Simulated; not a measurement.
# Si6Nb3, PBE: a self-consistent calculation at fixed positions

Program: an electronic-structure code (development build), plane waves with its own PAW datasets. The cell matches entry 1539276 of the Crystallography Open Database, at 0.990 times its volume per atom.

## Input

Lengths are in Å, energies in eV and positions fractional. Keys for the starting density, mixing and convergence are left out.

```yaml
crystal:
  lattice:
    - [4.77868171, 0.0, 0.0]
    - [-2.38934085, 4.13846395, 0.0]
    - [0.0, 0.0, 6.56794613]
  atoms:
    - { symbol: Si, position: [0.167, 0.334, 0.0] }
    - { symbol: Si, position: [0.833, 0.167, 0.66667] }
    - { symbol: Si, position: [0.666, 0.833, 0.33333] }
    - { symbol: Si, position: [0.833, 0.666, 0.0] }
    - { symbol: Si, position: [0.167, 0.833, 0.66667] }
    - { symbol: Si, position: [0.334, 0.167, 0.33333] }
    - { symbol: Nb, position: [0.5, 0.0, 0.0] }
    - { symbol: Nb, position: [0.5, 0.5, 0.66667] }
    - { symbol: Nb, position: [0.0, 0.5, 0.33333] }
kpoints:
  mp_grid: { grid: [4, 4, 3], shift: [0.0, 0.0, 0.5] }
magnetization:
  spin_polarized: false
scf:
  occupations: { method: fermi_dirac, width: 0.1291 }
hamiltonian:
  pseudopotentials: { kind: paw }
  xc: pbe
basis:
  ecutwfc: 420
```

## Result

- Free energy: -17476.7024 eV per cell, -1941.8558 eV per atom (its zero depends on the PAW datasets)
- Energy extrapolated to zero smearing: -17476.6248 eV per cell
- Valence electrons: 63
- k-points at the start of the run: 8
- Spin: not polarised

Electrons near each atom are the smooth valence density's integral over a sphere (radii in Å: Si 1.40, Nb 1.40). The spheres may overlap, only waves up to 11 Å⁻¹ are summed, and the values aren't ionic charges.

| Atom | Electrons |
|---|---|
| Si 1 | 3.66 |
| Si 2 | 3.66 |
| Si 3 | 3.66 |
| Si 4 | 3.66 |
| Si 5 | 3.66 |
| Si 6 | 3.66 |
| Nb 7 | 11.66 |
| Nb 8 | 11.66 |
| Nb 9 | 11.66 |

Long-wave Fourier components of the smooth valence density, as its integral over the cell times exp(-iG·r), in electrons:

| h k l | d, Å | Re | Im |
|---|---|---|---|
| 1 0 0 | 4.138 | -7.01 | 0.00 |
| 1 -1 0 | 4.138 | -7.01 | 0.00 |
| 0 1 0 | 4.138 | -7.01 | 0.00 |
| 1 0 1 | 3.501 | -6.42 | -11.1 |
| 1 0 -1 | 3.501 | -6.42 | 11.1 |
| 1 -1 1 | 3.501 | -6.42 | 11.1 |
| 1 -1 -1 | 3.501 | -6.42 | -11.1 |
| 0 1 1 | 3.501 | 12.8 | 0.00 |
| 0 1 -1 | 3.501 | 12.8 | 0.00 |
| 1 0 2 | 2.572 | -4.99 | 8.64 |
| 1 0 -2 | 2.572 | -4.99 | -8.64 |
| 1 -1 2 | 2.572 | -4.99 | -8.64 |
| 1 -1 -2 | 2.572 | -4.99 | 8.64 |
| 0 1 2 | 2.572 | 9.97 | 0.00 |

This state isn't known to be the ground state.
